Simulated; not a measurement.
# V4Cr2O10, PBE +U: a self-consistent calculation at fixed positions

Program: an electronic-structure code (development build), plane waves with its own PAW datasets. The cell is a known structure type with other elements put in, then strained and with its atoms displaced. It was generated, and needn't be a real material.

## Input

Lengths are in Å, energies in eV and positions fractional. Keys for the starting density, mixing and convergence are left out.

```yaml
crystal:
  lattice:
    - [0.001369, 5.072724, -0.000813]
    - [5.069107, -2.534993, -0.000248]
    - [2.625297, 0.001771, -6.629849]
  atoms:
    - { symbol: V, position: [0.637269, 0.238065, 0.782231] }
    - { symbol: V, position: [0.350386, 0.747159, 0.724496] }
    - { symbol: V, position: [0.362296, 0.715254, 0.22859] }
    - { symbol: V, position: [0.606542, 0.233934, 0.286673] }
    - { symbol: Cr, position: [0.973283, 0.99544, 0.996975] }
    - { symbol: Cr, position: [0.957383, 0.99302, 0.497423] }
    - { symbol: O, position: [0.038678, 0.402113, 0.353258] }
    - { symbol: O, position: [0.655948, 0.635568, 0.179478] }
    - { symbol: O, position: [0.936896, 0.626084, 0.657745] }
    - { symbol: O, position: [0.355551, 0.414442, 0.851594] }
    - { symbol: O, position: [0.288988, 0.82748, 0.964044] }
    - { symbol: O, position: [0.443425, 0.169868, 0.545832] }
    - { symbol: O, position: [0.733836, 0.190992, 0.042852] }
    - { symbol: O, position: [0.608122, 0.847968, 0.459689] }
    - { symbol: O, position: [0.789331, 0.99832, 0.739801] }
    - { symbol: O, position: [0.178298, 0.997946, 0.238896] }
kpoints:
  mp_grid: { grid: [4, 4, 3], shift: [0.0, 0.0, 0.0] }
magnetization:
  spin_polarized: true
scf:
  occupations: { method: fermi_dirac }
hamiltonian:
  pseudopotentials: { kind: paw }
  xc: pbe
  hubbard:
    projectors: all-electron-ortho-atomic
    sites:
      - { species: Cr, l: d, u_eff: 6.17 }
      - { species: V, l: d, u_eff: 3.14 }
basis:
  ecutwfc: 420
```

## Result

- Free energy: -24070.4673 eV per cell, -1504.4042 eV per atom (its zero depends on the PAW datasets)
- Energy extrapolated to zero smearing: -24070.4563 eV per cell
- Valence electrons: 140
- k-points at the start of the run: 26
- Spin: collinear
- Total spin moment of the cell: about 12.0 μB

Electrons near each atom are the smooth valence density's integral over a sphere (radii in Å: V 1.40, Cr 1.40, O 0.95). The spheres may overlap, only waves up to 11 Å⁻¹ are summed, and the values aren't ionic charges. The spin moments are the program's own, from other spheres that don't overlap.

| Atom | Electrons | Spin moment, μB |
|---|---|---|
| V 1 | 12.98 | 1.42 |
| V 2 | 12.93 | 0.99 |
| V 3 | 13.37 | 0.84 |
| V 4 | 12.74 | 1.44 |
| Cr 5 | 13.51 | 2.61 |
| Cr 6 | 14.52 | 2.13 |
| O 7 | 5.77 | -0.09 |
| O 8 | 5.79 | -0.06 |
| O 9 | 5.74 | -0.07 |
| O 10 | 5.66 | -0.16 |
| O 11 | 5.77 | -0.06 |
| O 12 | 5.77 | -0.05 |
| O 13 | 5.77 | -0.09 |
| O 14 | 5.90 | -0.04 |
| O 15 | 5.81 | -0.07 |
| O 16 | 5.70 | -0.09 |

Long-wave Fourier components of the smooth valence density, as its integral over the cell times exp(-iG·r), in electrons:

| h k l | d, Å | Re | Im |
|---|---|---|---|
| 0 0 1 | 6.630 | -1.25 | -0.31 |
| 0 1 1 | 4.757 | -0.93 | 1.32 |
| 0 1 0 | 4.713 | 26.8 | 2.15 |
| 1 0 0 | 4.468 | -8.80 | 6.03 |
| 1 -1 0 | 4.466 | -9.74 | 5.69 |
| 1 0 1 | 4.047 | -3.53 | -3.22 |
| 1 -1 -1 | 4.045 | 0.08 | 3.80 |
| 1 -1 1 | 3.437 | -1.00 | -3.14 |
| 1 0 -1 | 3.437 | 1.12 | -3.72 |
| 0 1 2 | 3.354 | 39.1 | -3.67 |
| 0 0 2 | 3.315 | -13.5 | 2.09 |
| 0 1 -1 | 3.309 | -1.04 | -1.57 |
| 1 0 2 | 2.917 | 28.5 | 3.11 |
| 1 -1 -2 | 2.916 | 31.0 | 4.25 |

This state isn't known to be the ground state.
